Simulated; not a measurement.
# F6CoSn, r2SCAN: a self-consistent calculation at fixed positions

Program: an electronic-structure code (development build), plane waves with its own PAW datasets. The cell is strained, with displaced atoms. It was generated, and needn't be a real material.

## Input

Lengths are in Å, energies in eV and positions fractional. Keys for the starting density, mixing and convergence are left out.

```yaml
crystal:
  lattice:
    - [5.200355, 0.010108, 0.012558]
    - [-2.591424, 4.478049, -0.015868]
    - [0.005357, -2.998601, 4.602626]
  atoms:
    - { symbol: F, position: [0.471536, 0.257191, 0.253906] }
    - { symbol: F, position: [0.03434, 0.457232, 0.240989] }
    - { symbol: F, position: [0.795096, 0.849013, 0.228957] }
    - { symbol: F, position: [0.527423, 0.744815, 0.735432] }
    - { symbol: F, position: [0.976679, 0.562055, 0.751133] }
    - { symbol: F, position: [0.219909, 0.177022, 0.738882] }
    - { symbol: Co, position: [0.507334, 0.974332, 0.494028] }
    - { symbol: Sn, position: [0.019582, 0.020158, 0.97931] }
kpoints:
  mp_grid: { grid: [4, 5, 4], shift: [0.5, 0.5, 0.5] }
magnetization:
  spin_polarized: false
scf:
  occupations: { method: fermi_dirac, width: 0.0502 }
  lower_state_search: "off"
hamiltonian:
  pseudopotentials: { kind: paw }
  xc: r2scan
basis:
  ecutwfc: 500
```

## Result

- Free energy: -16026.7003 eV per cell, -2003.3375 eV per atom (its zero depends on the PAW datasets)
- Energy extrapolated to zero smearing: -16026.6478 eV per cell
- Valence electrons: 73
- k-points at the start of the run: 40
- Spin: not polarised

Electrons near each atom are the smooth valence density's integral over a sphere (radii in Å: F 0.96, Co 1.39, Sn 1.40). The spheres may overlap, only waves up to 11 Å⁻¹ are summed, and the values aren't ionic charges.

| Atom | Electrons |
|---|---|
| F 1 | 6.66 |
| F 2 | 6.71 |
| F 3 | 6.71 |
| F 4 | 6.65 |
| F 5 | 6.72 |
| F 6 | 6.74 |
| Co 7 | 15.61 |
| Sn 8 | 12.54 |

Long-wave Fourier components of the smooth valence density, as the integral over the cell of the density times exp(-iG·r), in electrons:

| h k l | d, Å | Re | Im |
|---|---|---|---|
| 0 0 1 | 4.596 | -4.05 | 0.78 |
| 1 0 0 | 4.286 | -1.32 | -1.16 |
| 0 1 -1 | 4.269 | 1.54 | -3.14 |
| 1 -1 0 | 4.262 | -0.14 | 3.07 |
| 1 -1 1 | 3.774 | 20.1 | -0.81 |
| 1 0 -1 | 3.768 | 16.3 | -1.98 |
| 0 1 0 | 3.751 | 16.8 | 1.21 |
| 1 0 1 | 2.741 | 26.7 | 0.48 |
| 0 1 -2 | 2.738 | 22.2 | -1.16 |
| 1 -1 -1 | 2.726 | 20.6 | -3.87 |
| 2 -1 0 | 2.600 | 6.00 | -3.72 |
| 1 1 -1 | 2.596 | 2.29 | 0.17 |
| 1 -2 1 | 2.587 | 6.18 | -4.01 |
| 1 -1 2 | 2.357 | -5.53 | 1.70 |

This state isn't known to be the ground state. Spin polarisation was switched off, and a magnetic state may lie much lower.
